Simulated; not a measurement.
# AsB, r2SCAN: a self-consistent calculation at fixed positions

Program: an electronic-structure code (development build), plane waves with its own PAW datasets. The cell is a known structure type with other elements put in, then strained and with its atoms displaced. It was generated, and needn't be a real material.

## Input

Lengths are in Å, energies in eV and positions fractional. Keys for the starting density, mixing and convergence are left out.

```yaml
crystal:
  lattice:
    - [0.088245, 2.40557, 2.506731]
    - [2.419419, 0.138567, 2.456409]
    - [2.466883, 2.402713, 0.091102]
  atoms:
    - { symbol: As, position: [0.269663, 0.266398, 0.270192] }
    - { symbol: B, position: [0.934023, 0.008004, 0.031675] }
kpoints:
  mp_grid: { grid: [7, 7, 7], shift: [0.0, 0.5, 0.0] }
magnetization:
  spin_polarized: false
scf:
  occupations: { method: fermi_dirac }
  lower_state_search: "off"
hamiltonian:
  pseudopotentials: { kind: paw }
  xc: r2scan
basis:
  ecutwfc: 500
```

## Result

- Free energy: -5020.5064 eV per cell, -2510.2532 eV per atom (its zero depends on the PAW datasets)
- Energy extrapolated to zero smearing: -5020.5036 eV per cell
- Valence electrons: 18
- k-points at the start of the run: 172
- Spin: not polarised

Electrons near each atom are the smooth valence density's integral over a sphere (radii in Å: As 1.40, B 1.15). The spheres may overlap, only waves up to 11 Å⁻¹ are summed, and the values aren't ionic charges.

| Atom | Electrons |
|---|---|
| As 1 | 14.72 |
| B 2 | 3.19 |

Long-wave Fourier components of the smooth valence density, as its integral over the cell times exp(-iG·r), in electrons:

| h k l | d, Å | Re | Im |
|---|---|---|---|
| 1 1 1 | 2.882 | 4.70 | 9.40 |
| 1 0 0 | 2.742 | 0.01 | -8.91 |
| 0 0 1 | 2.740 | 0.02 | -9.64 |
| 0 1 0 | 2.664 | 0.23 | -9.27 |
| 1 1 0 | 2.433 | -7.54 | 2.28 |
| 0 1 1 | 2.396 | -7.42 | 1.73 |
| 1 0 1 | 2.329 | -7.24 | 2.24 |
| 2 1 1 | 1.734 | 5.61 | -2.64 |
| 1 1 2 | 1.719 | 5.65 | -2.81 |
| 1 2 1 | 1.719 | 5.69 | -2.62 |
| 1 0 -1 | 1.695 | 6.00 | 0.12 |
| 0 1 -1 | 1.635 | 5.80 | 0.17 |
| 1 -1 0 | 1.625 | 5.63 | -0.09 |
| 2 2 1 | 1.498 | -2.82 | -4.10 |

This state isn't known to be the ground state.
